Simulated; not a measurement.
# Rh2O4, PBE +U: a self-consistent calculation at fixed positions

Program: an electronic-structure code (development build), plane waves with its own PAW datasets. The cell is a known structure type with other elements put in, at an estimated volume. It was generated, and needn't be a real material.

## Input

Lengths are in Å, energies in eV and positions fractional. Keys for the starting density, mixing and convergence are left out.

```yaml
crystal:
  lattice:
    - [4.62279288, 0.0, 0.0]
    - [0.0, 4.62279288, 0.0]
    - [0.0, 0.0, 3.03880065]
  atoms:
    - { symbol: Rh, position: [0.0, 0.0, 0.0], spin: 5.0 }
    - { symbol: Rh, position: [0.5, 0.5, 0.5], spin: -5.0 }
    - { symbol: O, position: [0.304, 0.304, 0.0] }
    - { symbol: O, position: [0.696, 0.696, 0.0] }
    - { symbol: O, position: [0.804, 0.196, 0.5] }
    - { symbol: O, position: [0.196, 0.804, 0.5] }
kpoints:
  mp_grid: { grid: [4, 4, 6], shift: [0.0, 0.0, 0.5] }
magnetization:
  spin_polarized: true
scf:
  occupations: { method: gaussian, width: 0.0127 }
hamiltonian:
  pseudopotentials: { kind: paw }
  xc: pbe
  hubbard:
    projectors: all-electron-ortho-atomic
    sites: [{ species: Rh, l: d, u_eff: 2.22 }]
basis:
  ecutwfc: 420
```

## Result

- Free energy: -15067.0530 eV per cell, -2511.1755 eV per atom (its zero depends on the PAW datasets)
- Energy extrapolated to zero smearing: -15067.0530 eV per cell
- Valence electrons: 58
- k-points at the start of the run: 21
- Spin: collinear
- Total spin moment of the cell: about 0.8 μB

Electrons near each atom are the smooth valence density's integral over a sphere (radii in Å: Rh 1.40, O 0.95). The spheres may overlap, only waves up to 11 Å⁻¹ are summed, and the values aren't ionic charges. The spin moments are the program's own, from other spheres that don't overlap.

| Atom | Electrons | Spin moment, μB |
|---|---|---|
| Rh 1 | 16.83 | 0.17 |
| Rh 2 | 16.83 | 0.17 |
| O 3 | 5.67 | 0.10 |
| O 4 | 5.67 | 0.10 |
| O 5 | 5.67 | 0.10 |
| O 6 | 5.67 | 0.10 |

Long-wave Fourier components of the smooth valence density, as its integral over the cell times exp(-iG·r), in electrons:

| h k l | d, Å | Re | Im |
|---|---|---|---|
| 1 1 0 | 3.269 | 24.4 | 0.00 |
| 1 -1 0 | 3.269 | 24.4 | 0.00 |
| 0 1 1 | 2.539 | 12.9 | 0.00 |
| 0 1 -1 | 2.539 | 12.9 | 0.00 |
| 1 0 1 | 2.539 | 12.9 | 0.00 |
| 1 0 -1 | 2.539 | 12.9 | 0.00 |
| 0 2 0 | 2.311 | 5.30 | 0.00 |
| 2 0 0 | 2.311 | 5.30 | 0.00 |
| 1 1 1 | 2.226 | -12.1 | 0.00 |
| 1 1 -1 | 2.226 | -12.1 | 0.00 |
| 1 -1 1 | 2.226 | 12.1 | 0.00 |
| 1 -1 -1 | 2.226 | 12.1 | 0.00 |
| 1 2 0 | 2.067 | 7.41 | 0.00 |
| 1 -2 0 | 2.067 | -7.41 | 0.00 |

This state isn't known to be the ground state.
